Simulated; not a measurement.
# K4Au8P4H16Pt, r2SCAN: a self-consistent calculation at fixed positions

Program: an electronic-structure code (development build), plane waves with its own PAW datasets. The cell is a crystal's, with a point defect. It was generated, and needn't be a real material.

## Input

Lengths are in Å, energies in eV and positions fractional. Keys for the starting density, mixing and convergence are left out.

```yaml
crystal:
  lattice:
    - [-2.852913, 8.727308, 3.49275]
    - [8.909113, -2.817187, 3.553472]
    - [2.962783, 2.927057, -3.447179]
  atoms:
    - { symbol: K, position: [0.251153, 0.249842, 0.499149] }
    - { symbol: K, position: [0.250881, 0.747611, 0.997154] }
    - { symbol: K, position: [0.749714, 0.249904, 0.996276] }
    - { symbol: K, position: [0.74823, 0.749611, 0.505131] }
    - { symbol: Au, position: [0.374919, 0.1268, 0.000305] }
    - { symbol: Au, position: [0.37519, 0.625967, 0.499629] }
    - { symbol: Au, position: [0.875227, 0.125502, 0.498294] }
    - { symbol: Au, position: [0.87494, 0.626183, 0.00346] }
    - { symbol: Au, position: [0.123473, 0.373799, 0.997207] }
    - { symbol: Au, position: [0.124463, 0.875793, 0.502142] }
    - { symbol: Au, position: [0.625607, 0.373189, 0.500271] }
    - { symbol: Au, position: [0.62715, 0.875533, 0.001947] }
    - { symbol: P, position: [0.000228, 0.003045, 0.00325] }
    - { symbol: P, position: [0.998958, 0.499459, 0.501051] }
    - { symbol: P, position: [0.500157, 0.001124, 0.498004] }
    - { symbol: P, position: [0.497921, 0.494933, 0.005993] }
    - { symbol: H, position: [0.159574, 0.159273, 0.041549] }
    - { symbol: H, position: [0.163177, 0.660198, 0.543321] }
    - { symbol: H, position: [0.659102, 0.157563, 0.542486] }
    - { symbol: H, position: [0.661128, 0.661996, 0.042356] }
    - { symbol: H, position: [0.340771, 0.021609, 0.640847] }
    - { symbol: H, position: [0.340799, 0.523665, 0.139096] }
    - { symbol: H, position: [0.841892, 0.019164, 0.133002] }
    - { symbol: H, position: [0.839947, 0.517304, 0.63905] }
    - { symbol: H, position: [0.481499, 0.481353, 0.678985] }
    - { symbol: H, position: [0.478863, 0.977316, 0.181049] }
    - { symbol: H, position: [0.980639, 0.479282, 0.176758] }
    - { symbol: H, position: [0.978385, 0.978737, 0.675696] }
    - { symbol: H, position: [0.019683, 0.338958, 0.643356] }
    - { symbol: H, position: [0.022107, 0.839679, 0.143085] }
    - { symbol: H, position: [0.520748, 0.337015, 0.144752] }
    - { symbol: H, position: [0.519977, 0.836769, 0.639463] }
    - { symbol: Pt, position: [0.625441, 0.439787, 0.131037] }
kpoints:
  mp_grid: { grid: [2, 2, 4], shift: [0.0, 0.5, 0.5] }
magnetization:
  spin_polarized: false
scf:
  occupations: { method: fermi_dirac }
  lower_state_search: "off"
hamiltonian:
  pseudopotentials: { kind: paw }
  xc: r2scan
basis:
  ecutwfc: 500
```

## Result

- Free energy: -127279.3201 eV per cell, -3856.9491 eV per atom (its zero depends on the PAW datasets)
- Energy extrapolated to zero smearing: -127279.2558 eV per cell
- Valence electrons: 242
- k-points at the start of the run: 8
- Spin: not polarised

Electrons near each atom are the smooth valence density's integral over a sphere (radii in Å: K 1.40, Au 1.40, P 1.39, H 0.66, Pt 1.40). The spheres may overlap, only waves up to 11 Å⁻¹ are summed, and the values aren't ionic charges.

| Atom | Electrons |
|---|---|
| K 1 | 7.85 |
| K 2 | 7.85 |
| K 3 | 7.92 |
| K 4 | 7.85 |
| Au 5 | 17.77 |
| Au 6 | 17.74 |
| Au 7 | 17.74 |
| Au 8 | 17.93 |
| Au 9 | 17.74 |
| Au 10 | 17.74 |
| Au 11 | 18.56 |
| Au 12 | 17.73 |
| P 13 | 4.26 |
| P 14 | 4.26 |
| P 15 | 4.26 |
| P 16 | 7.00 |
| H 17 | 0.55 |
| H 18 | 0.54 |
| H 19 | 0.55 |
| H 20 | 0.56 |
| H 21 | 0.55 |
| H 22 | 0.56 |
| H 23 | 0.57 |
| H 24 | 0.57 |
| H 25 | 0.58 |
| H 26 | 0.55 |
| H 27 | 0.55 |
| H 28 | 0.54 |
| H 29 | 0.55 |
| H 30 | 0.55 |
| H 31 | 1.59 |
| H 32 | 0.54 |
| Pt 33 | 19.26 |

Long-wave Fourier components of the smooth valence density, as its integral over the cell times exp(-iG·r), in electrons:

| h k l | d, Å | Re | Im |
|---|---|---|---|
| 0 1 0 | 9.119 | -15.5 | -6.83 |
| 1 0 0 | 8.974 | -11.8 | 12.3 |
| 1 -1 0 | 8.239 | 6.82 | -15.1 |
| 1 1 0 | 5.411 | 14.0 | -5.80 |
| 0 0 1 | 5.314 | 10.3 | -11.0 |
| 0 1 1 | 4.944 | -13.4 | 5.99 |
| 1 -2 0 | 4.933 | 0.69 | 14.5 |
| 1 0 1 | 4.904 | 1.19 | 15.1 |
| 2 -1 0 | 4.864 | 5.25 | 13.8 |
| 0 2 0 | 4.559 | -1.69 | 9.57 |
| 2 0 0 | 4.487 | -10.9 | -14.0 |
| 1 -1 -1 | 4.478 | 3.21 | -4.32 |
| 1 -1 1 | 4.453 | -16.0 | -13.0 |
| 0 1 -1 | 4.304 | -5.37 | -13.0 |

This state isn't known to be the ground state.
